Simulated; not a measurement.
# NiO2H2, r2SCANh: a self-consistent calculation at fixed positions

Program: an electronic-structure code (development build), plane waves with its own PAW datasets. The cell is strained, with displaced atoms. It was generated, and needn't be a real material.

## Input

Lengths are in Å, energies in eV and positions fractional. Keys for the starting density, mixing and convergence are left out.

```yaml
crystal:
  lattice:
    - [3.15341, 0.08148, -0.051954]
    - [-1.506142, 2.744286, 0.061069]
    - [-0.076531, 0.059691, 4.846956]
  atoms:
    - { symbol: Ni, position: [0.991506, 0.9949, 0.995212], spin: 2.0 }
    - { symbol: O, position: [0.337085, 0.676574, 0.21924], spin: 0.0 }
    - { symbol: O, position: [0.684963, 0.359645, 0.795871], spin: 0.0 }
    - { symbol: H, position: [0.33649, 0.676461, 0.462827], spin: 0.0 }
    - { symbol: H, position: [0.687745, 0.32933, 0.547755], spin: 0.0 }
kpoints:
  mp_grid: { grid: [4, 4, 2], shift: [0, 0, 0] }
magnetization:
  spin_polarized: true
scf:
  occupations: { method: gaussian, width: 0.0308 }
hamiltonian:
  pseudopotentials: { kind: paw }
  xc: r2scanh
basis:
  ecutwfc: 500
```

## Result

The hybrid ran on the mesh above. Its free energy and density were then corrected to a 6×6×4 mesh, by adding the change that an r2SCAN run showed between the two meshes.

- Free energy: -7011.8877 eV per cell, -1402.3775 eV per atom (its zero depends on the PAW datasets)
- Valence electrons: 32
- k-points at the start of the run: 20
- Spin: collinear
- Total spin moment of the cell: about 2.0 μB

Electrons near each atom are the smooth valence density's integral over a sphere (radii in Å: Ni 1.38, O 0.95, H 0.66). The spheres may overlap, only waves up to 11 Å⁻¹ are summed, and the values aren't ionic charges. The spin moments are the program's own, from other spheres that don't overlap.

| Atom | Electrons | Spin moment, μB |
|---|---|---|
| Ni 1 | 17.45 | 1.70 |
| O 2 | 5.70 | 0.08 |
| O 3 | 5.72 | 0.08 |
| H 4 | 0.66 | 0.00 |
| H 5 | 0.62 | 0.00 |

Long-wave Fourier components of the smooth valence density, as the integral over the cell of the density times exp(-iG·r), in electrons:

| h k l | d, Å | Re | Im |
|---|---|---|---|
| 0 0 1 | 4.844 | 17.0 | 0.37 |
| 1 0 0 | 2.803 | 8.67 | 0.99 |
| 0 1 0 | 2.782 | 7.96 | 0.95 |
| 1 -1 0 | 2.682 | 8.15 | 0.12 |
| 1 0 -1 | 2.444 | 18.4 | 0.14 |
| 0 1 1 | 2.440 | 17.8 | -0.12 |
| 0 0 2 | 2.422 | 5.82 | 1.33 |
| 1 0 1 | 2.409 | 4.83 | 1.85 |
| 1 -1 -1 | 2.388 | 5.04 | -0.77 |
| 0 1 -1 | 2.385 | 5.06 | 0.48 |
| 1 -1 1 | 2.306 | 17.4 | 0.53 |
| 0 1 2 | 1.851 | 13.9 | 0.00 |
| 1 0 -2 | 1.848 | 13.7 | 0.04 |
| 1 -1 -2 | 1.835 | 9.99 | -0.35 |

This state isn't known to be the ground state. The atoms' spin moments are those before the correction to the finer mesh.
